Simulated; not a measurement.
# RbDyCs2C6, a composed functional: a self-consistent calculation at fixed positions

Program: an electronic-structure code (development build), plane waves with its own PAW datasets. The cell is a known structure type with other elements put in, at an estimated volume. It was generated, and needn't be a real material.

## Input

Lengths are in Å, energies in eV and positions fractional. Keys for the starting density, mixing and convergence are left out.

```yaml
crystal:
  lattice:
    - [0.0, 4.659299, 4.659299]
    - [4.659299, 0.0, 4.659299]
    - [4.659299, 4.659299, 0.0]
  atoms:
    - { symbol: Rb, position: [0.5, 0.5, 0.5] }
    - { symbol: Dy, position: [0.0, 0.0, 0.0] }
    - { symbol: Cs, position: [0.25, 0.25, 0.25] }
    - { symbol: Cs, position: [0.75, 0.75, 0.75] }
    - { symbol: C, position: [0.7762, 0.2238, 0.2238] }
    - { symbol: C, position: [0.2238, 0.7762, 0.2238] }
    - { symbol: C, position: [0.2238, 0.7762, 0.7762] }
    - { symbol: C, position: [0.7762, 0.2238, 0.7762] }
    - { symbol: C, position: [0.2238, 0.2238, 0.7762] }
    - { symbol: C, position: [0.7762, 0.7762, 0.2238] }
kpoints:
  mp_grid: { grid: [4, 4, 4], shift: [0.0, 0.0, 0.0] }
magnetization:
  spin_polarized: false
scf:
  occupations: { method: fermi_dirac }
  lower_state_search: standard
hamiltonian:
  pseudopotentials: { kind: paw }
  xc: { exchange: r2scan, correlation: pbe }
basis:
  ecutwfc: 500
```

## Result

- Free energy: -26741.6275 eV per cell, -2674.1628 eV per atom (its zero depends on the PAW datasets)
- Energy extrapolated to zero smearing: -26741.4601 eV per cell
- Valence electrons: 71
- k-points at the start of the run: 8
- Spin: not polarised

Electrons near each atom are the smooth valence density's integral over a sphere (radii in Å: Rb 1.40, Dy 1.40, Cs 1.40, C 1.06). The spheres may overlap, only waves up to 11 Å⁻¹ are summed, and the values aren't ionic charges.

| Atom | Electrons |
|---|---|
| Rb 1 | 7.70 |
| Dy 2 | 19.27 |
| Cs 3 | 6.72 |
| Cs 4 | 6.72 |
| C 5 | 3.30 |
| C 6 | 3.30 |
| C 7 | 3.30 |
| C 8 | 3.30 |
| C 9 | 3.30 |
| C 10 | 3.30 |

Long-wave Fourier components of the smooth valence density, as its integral over the cell times exp(-iG·r), in electrons:

| h k l | d, Å | Re | Im |
|---|---|---|---|
| 0 0 1 | 5.380 | 13.5 | 0.00 |
| 0 1 0 | 5.380 | 13.5 | 0.00 |
| 1 0 0 | 5.380 | 13.5 | 0.00 |
| 1 1 1 | 5.380 | 13.5 | 0.00 |
| 0 1 1 | 4.659 | 18.2 | 0.00 |
| 1 0 1 | 4.659 | 18.2 | 0.00 |
| 1 1 0 | 4.659 | 18.2 | 0.00 |
| 1 2 1 | 3.295 | 20.8 | 0.00 |
| 2 1 1 | 3.295 | 20.8 | 0.00 |
| 0 1 -1 | 3.295 | 20.8 | 0.00 |
| 1 0 -1 | 3.295 | 20.8 | 0.00 |
| 1 1 2 | 3.295 | 20.8 | 0.00 |
| 1 -1 0 | 3.295 | 20.8 | 0.00 |
| 0 1 2 | 2.810 | 7.56 | 0.00 |

This state isn't known to be the ground state.
